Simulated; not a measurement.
# Cu2Re4O7, r2SCAN: a self-consistent calculation at fixed positions

Program: an electronic-structure code (development build), plane waves with its own PAW datasets. The cell is a known structure type with other elements put in, at an estimated volume. It was generated, and needn't be a real material.

## Input

Lengths are in Å, energies in eV and positions fractional. Keys for the starting density, mixing and convergence are left out.

```yaml
crystal:
  lattice:
    - [0.0, 4.07505395, 4.07505395]
    - [4.07505395, 0.0, 4.07505395]
    - [4.07505395, 4.07505395, 0.0]
  atoms:
    - { symbol: Cu, position: [0.0, 0.0, 0.0] }
    - { symbol: Cu, position: [0.25, 0.25, 0.25] }
    - { symbol: Re, position: [0.6158, 0.6158, 0.6158] }
    - { symbol: Re, position: [0.1526, 0.6158, 0.6158] }
    - { symbol: Re, position: [0.6158, 0.6158, 0.1526] }
    - { symbol: Re, position: [0.6158, 0.1526, 0.6158] }
    - { symbol: O, position: [0.757, 0.243, 0.243] }
    - { symbol: O, position: [0.757, 0.243, 0.757] }
    - { symbol: O, position: [0.243, 0.757, 0.757] }
    - { symbol: O, position: [0.243, 0.757, 0.243] }
    - { symbol: O, position: [0.757, 0.757, 0.243] }
    - { symbol: O, position: [0.243, 0.243, 0.757] }
    - { symbol: O, position: [0.75, 0.75, 0.75] }
kpoints:
  mp_grid: { grid: [4, 4, 4], shift: [0.0, 0.0, 0.0] }
magnetization:
  spin_polarized: false
scf:
  occupations: { method: gaussian, width: 0.0229 }
  lower_state_search: "off"
hamiltonian:
  pseudopotentials: { kind: paw }
  xc: r2scan
basis:
  ecutwfc: 500
```

## Result

- Free energy: -60745.2425 eV per cell, -4672.7110 eV per atom (its zero depends on the PAW datasets)
- Energy extrapolated to zero smearing: -60745.2403 eV per cell
- Valence electrons: 140
- k-points at the start of the run: 8
- Spin: not polarised

Electrons near each atom are the smooth valence density's integral over a sphere (radii in Å: Cu 1.40, Re 1.40, O 0.95). The spheres may overlap, only waves up to 11 Å⁻¹ are summed, and the values aren't ionic charges.

| Atom | Electrons |
|---|---|
| Cu 1 | 19.45 |
| Cu 2 | 18.23 |
| Re 3 | 15.74 |
| Re 4 | 15.74 |
| Re 5 | 15.74 |
| Re 6 | 15.74 |
| O 7 | 6.09 |
| O 8 | 6.09 |
| O 9 | 6.09 |
| O 10 | 6.09 |
| O 11 | 6.09 |
| O 12 | 6.09 |
| O 13 | 6.20 |

Long-wave Fourier components of the smooth valence density, as its integral over the cell times exp(-iG·r), in electrons:

| h k l | d, Å | Re | Im |
|---|---|---|---|
| 0 0 1 | 4.705 | -0.91 | 1.76 |
| 0 1 0 | 4.705 | -0.91 | 1.76 |
| 1 0 0 | 4.705 | -0.91 | 1.76 |
| 1 1 1 | 4.705 | -0.91 | -1.76 |
| 0 1 1 | 4.075 | 10.1 | 0.00 |
| 1 0 1 | 4.075 | 10.1 | 0.00 |
| 1 1 0 | 4.075 | 10.1 | 0.00 |
| 0 1 -1 | 2.881 | 25.1 | 0.00 |
| 1 0 -1 | 2.881 | 25.1 | 0.00 |
| 1 1 2 | 2.881 | 25.1 | 0.00 |
| 1 2 1 | 2.881 | 25.1 | 0.00 |
| 1 -1 0 | 2.881 | 25.1 | 0.00 |
| 2 1 1 | 2.881 | 25.1 | 0.00 |
| 0 1 2 | 2.457 | 21.0 | 18.8 |

This state isn't known to be the ground state.
